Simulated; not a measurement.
# Nb5In2, a composed functional: a self-consistent calculation at fixed positions

Program: an electronic-structure code (development build), plane waves with its own PAW datasets. The cell is a crystal's, with a point defect. It was generated, and needn't be a real material.

## Input

Lengths are in Å, energies in eV and positions fractional. Keys for the starting density, mixing and convergence are left out.

```yaml
crystal:
  lattice:
    - [5.484697, 0.004666, -0.009908]
    - [0.004666, 5.364288, 0.002954]
    - [-0.009908, 0.002954, 5.461449]
  atoms:
    - { symbol: Nb, position: [0.259282, 0.991733, 0.495894] }
    - { symbol: Nb, position: [0.515149, 0.748345, 0.994315] }
    - { symbol: Nb, position: [0.764776, 0.991318, 0.510336] }
    - { symbol: Nb, position: [0.492494, 0.257037, 0.003873] }
    - { symbol: Nb, position: [0.982748, 0.485437, 0.750082] }
    - { symbol: In, position: [0.993958, 0.99367, 0.009564] }
    - { symbol: In, position: [0.500401, 0.509233, 0.497125] }
kpoints:
  mp_grid: { grid: [4, 4, 4], shift: [0.0, 0.5, 0.5] }
magnetization:
  spin_polarized: false
scf:
  occupations: { method: fermi_dirac }
  lower_state_search: "off"
hamiltonian:
  pseudopotentials: { kind: paw }
  xc: { exchange: { slater: 0.19, rpbe: 0.81 }, correlation: lyp }
basis:
  ecutwfc: 420
```

## Result

- Free energy: -33757.0635 eV per cell, -4822.4376 eV per atom (its zero depends on the PAW datasets)
- Energy extrapolated to zero smearing: -33756.9149 eV per cell
- Valence electrons: 91
- k-points at the start of the run: 32
- Spin: not polarised

Electrons near each atom are the smooth valence density's integral over a sphere (radii in Å: Nb 1.40, In 1.40). The spheres may overlap, only waves up to 11 Å⁻¹ are summed, and the values aren't ionic charges.

| Atom | Electrons |
|---|---|
| Nb 1 | 11.25 |
| Nb 2 | 11.31 |
| Nb 3 | 11.27 |
| Nb 4 | 11.29 |
| Nb 5 | 11.04 |
| In 6 | 11.67 |
| In 7 | 11.69 |

Long-wave Fourier components of the smooth valence density, as its integral over the cell times exp(-iG·r), in electrons:

| h k l | d, Å | Re | Im |
|---|---|---|---|
| 1 0 0 | 5.485 | -10.1 | 2.07 |
| 0 0 1 | 5.461 | 0.02 | 10.2 |
| 0 1 0 | 5.364 | 9.84 | 1.22 |
| 1 0 -1 | 3.877 | 2.60 | -7.27 |
| 1 0 1 | 3.863 | -0.89 | 8.82 |
| 1 1 0 | 3.838 | 9.36 | -1.53 |
| 1 -1 0 | 3.832 | 11.7 | 0.29 |
| 0 1 1 | 3.829 | 0.97 | -9.52 |
| 0 1 -1 | 3.825 | 0.42 | 7.36 |
| 1 1 -1 | 3.143 | -2.11 | 8.58 |
| 1 -1 -1 | 3.142 | 2.08 | 7.06 |
| 1 1 1 | 3.138 | 0.35 | -6.32 |
| 1 -1 1 | 3.132 | 0.22 | -7.89 |
| 2 0 0 | 2.742 | 19.9 | 3.03 |

This state isn't known to be the ground state.
